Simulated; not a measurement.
# O8H4P2Rb2, PBE: a self-consistent calculation at fixed positions

Program: an electronic-structure code (development build), plane waves with its own PAW datasets. The cell is a known structure type with other elements put in, then strained and with its atoms displaced. It was generated, and needn't be a real material.

## Input

Lengths are in Å, energies in eV and positions fractional. Keys for the starting density, mixing and convergence are left out.

```yaml
crystal:
  lattice:
    - [8.037876, 0.179403, 0.105245]
    - [0.144734, 6.289981, -0.00542]
    - [-1.447992, -0.037646, 4.539286]
  atoms:
    - { symbol: O, position: [0.305088, 0.744073, 0.83467] }
    - { symbol: O, position: [0.678213, 0.251537, 0.154735] }
    - { symbol: H, position: [0.348215, 0.760763, 0.185105] }
    - { symbol: H, position: [0.641681, 0.259896, 0.792361] }
    - { symbol: P, position: [0.246465, 0.756134, 0.542404] }
    - { symbol: P, position: [0.770359, 0.238684, 0.482443] }
    - { symbol: O, position: [0.390449, 0.746587, 0.373745] }
    - { symbol: O, position: [0.607773, 0.238612, 0.627477] }
    - { symbol: H, position: [0.003464, 0.492923, 0.51951] }
    - { symbol: H, position: [0.003084, 0.980712, 0.50594] }
    - { symbol: O, position: [0.129273, 0.554034, 0.427751] }
    - { symbol: O, position: [0.858929, 0.047703, 0.576849] }
    - { symbol: O, position: [0.876537, 0.434219, 0.580422] }
    - { symbol: O, position: [0.120338, 0.951715, 0.405855] }
    - { symbol: Rb, position: [0.269123, 0.253829, 0.04622] }
    - { symbol: Rb, position: [0.729971, 0.751895, 0.969119] }
kpoints:
  mp_grid: { grid: [3, 3, 4], shift: [0.0, 0.5, 0.5] }
magnetization:
  spin_polarized: false
scf:
  occupations: { method: fermi_dirac }
  lower_state_search: "off"
hamiltonian:
  pseudopotentials: { kind: paw }
  xc: pbe
basis:
  ecutwfc: 420
```

## Result

- Free energy: -12653.3052 eV per cell, -790.8316 eV per atom (its zero depends on the PAW datasets)
- Energy extrapolated to zero smearing: -12653.3052 eV per cell
- Valence electrons: 80
- k-points at the start of the run: 18
- Spin: not polarised

Electrons near each atom are the smooth valence density's integral over a sphere (radii in Å: O 0.95, H 0.66, P 1.39, Rb 1.40). The spheres may overlap, only waves up to 11 Å⁻¹ are summed, and the values aren't ionic charges.

| Atom | Electrons |
|---|---|
| O 1 | 6.13 |
| O 2 | 5.90 |
| H 3 | 1.37 |
| H 4 | 1.79 |
| P 5 | 10.23 |
| P 6 | 10.44 |
| O 7 | 6.12 |
| O 8 | 6.18 |
| H 9 | 0.72 |
| H 10 | 0.74 |
| O 11 | 5.86 |
| O 12 | 6.11 |
| O 13 | 5.97 |
| O 14 | 5.91 |
| Rb 15 | 7.43 |
| Rb 16 | 7.43 |

Long-wave Fourier components of the smooth valence density, as its integral over the cell times exp(-iG·r), in electrons:

| h k l | d, Å | Re | Im |
|---|---|---|---|
| 1 0 0 | 7.684 | 1.93 | 0.06 |
| 0 1 0 | 6.285 | 0.55 | -0.46 |
| 1 1 0 | 4.970 | 16.8 | 1.73 |
| 1 -1 0 | 4.767 | -16.9 | 1.23 |
| 0 0 1 | 4.558 | -15.2 | -0.10 |
| 1 0 -1 | 4.543 | -6.03 | -0.17 |
| 2 0 0 | 3.842 | -20.2 | -0.60 |
| 1 1 -1 | 3.732 | -16.3 | -0.63 |
| 0 1 -1 | 3.694 | -0.14 | 0.63 |
| 0 1 1 | 3.685 | -0.88 | -0.18 |
| 1 -1 -1 | 3.634 | 18.1 | 0.63 |
| 1 0 1 | 3.499 | -17.4 | -0.11 |
| 2 0 -1 | 3.479 | -3.97 | -0.22 |
| 2 1 0 | 3.342 | -8.61 | -1.03 |

This state isn't known to be the ground state.
